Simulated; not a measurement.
# Ba2Zr2F12, PBE: a self-consistent calculation at fixed positions

Program: an electronic-structure code (development build), plane waves with its own PAW datasets. The cell is disordered. It was generated, and needn't be a real material.

## Input

Lengths are in Å, energies in eV and positions fractional. Keys for the starting density, mixing and convergence are left out.

```yaml
crystal:
  lattice:
    - [5.536185, 1.324129, 0.386159]
    - [-0.862008, 5.630015, 0.953586]
    - [1.094019, -0.447199, 8.095479]
  atoms:
    - { symbol: Ba, position: [0.088916, 0.944814, 0.558473] }
    - { symbol: Ba, position: [0.684387, 0.722362, 0.265141] }
    - { symbol: Zr, position: [0.330014, 0.225887, 0.101021] }
    - { symbol: Zr, position: [0.944549, 0.423334, 0.838571] }
    - { symbol: F, position: [0.650881, 0.120985, 0.801564] }
    - { symbol: F, position: [0.768424, 0.262976, 0.138566] }
    - { symbol: F, position: [0.719212, 0.831133, 0.885537] }
    - { symbol: F, position: [0.403665, 0.316793, 0.758044] }
    - { symbol: F, position: [0.368761, 0.629655, 0.754466] }
    - { symbol: F, position: [0.173799, 0.810836, 0.131775] }
    - { symbol: F, position: [0.559762, 0.843947, 0.641244] }
    - { symbol: F, position: [0.523869, 0.606444, 0.969961] }
    - { symbol: F, position: [0.923966, 0.487908, 0.521885] }
    - { symbol: F, position: [0.822144, 0.241777, 0.347799] }
    - { symbol: F, position: [0.199817, 0.394191, 0.391938] }
    - { symbol: F, position: [0.612647, 0.489478, 0.61624] }
kpoints:
  mp_grid: { grid: [3, 3, 3], shift: [0.5, 0.5, 0.5] }
magnetization:
  spin_polarized: false
scf:
  occupations: { method: fermi_dirac }
  lower_state_search: "off"
hamiltonian:
  pseudopotentials: { kind: paw }
  xc: pbe
basis:
  ecutwfc: 420
```

## Result

- Free energy: -29954.9076 eV per cell, -1872.1817 eV per atom (its zero depends on the PAW datasets)
- Energy extrapolated to zero smearing: -29954.7269 eV per cell
- Valence electrons: 128
- k-points at the start of the run: 14
- Spin: not polarised

Electrons near each atom are the smooth valence density's integral over a sphere (radii in Å: Ba 1.40, Zr 1.40, F 0.96). The spheres may overlap, only waves up to 11 Å⁻¹ are summed, and the values aren't ionic charges.

| Atom | Electrons |
|---|---|
| Ba 1 | 7.28 |
| Ba 2 | 7.27 |
| Zr 3 | 9.51 |
| Zr 4 | 9.51 |
| F 5 | 6.60 |
| F 6 | 6.63 |
| F 7 | 6.62 |
| F 8 | 6.60 |
| F 9 | 6.60 |
| F 10 | 6.61 |
| F 11 | 6.62 |
| F 12 | 6.63 |
| F 13 | 6.61 |
| F 14 | 6.67 |
| F 15 | 6.62 |
| F 16 | 6.59 |

Long-wave Fourier components of the smooth valence density, as its integral over the cell times exp(-iG·r), in electrons:

| h k l | d, Å | Re | Im |
|---|---|---|---|
| 0 0 1 | 8.019 | 3.63 | 13.9 |
| 0 1 0 | 5.734 | -18.3 | -6.78 |
| 1 0 0 | 5.591 | -10.8 | 12.1 |
| 1 0 1 | 5.023 | -15.8 | -15.9 |
| 0 1 1 | 4.838 | -3.52 | -6.78 |
| 0 1 -1 | 4.508 | 12.0 | 5.87 |
| 1 0 -1 | 4.247 | -6.05 | 14.4 |
| 1 1 0 | 4.168 | -0.04 | -7.40 |
| 1 1 1 | 4.017 | -2.18 | 2.71 |
| 0 0 2 | 4.010 | -9.47 | -4.06 |
| 1 -1 0 | 3.856 | -0.86 | 8.56 |
| 1 -1 1 | 3.577 | -3.84 | 1.38 |
| 1 0 2 | 3.572 | 0.63 | 5.26 |
| 1 1 -1 | 3.445 | 4.99 | 9.68 |

This state isn't known to be the ground state.
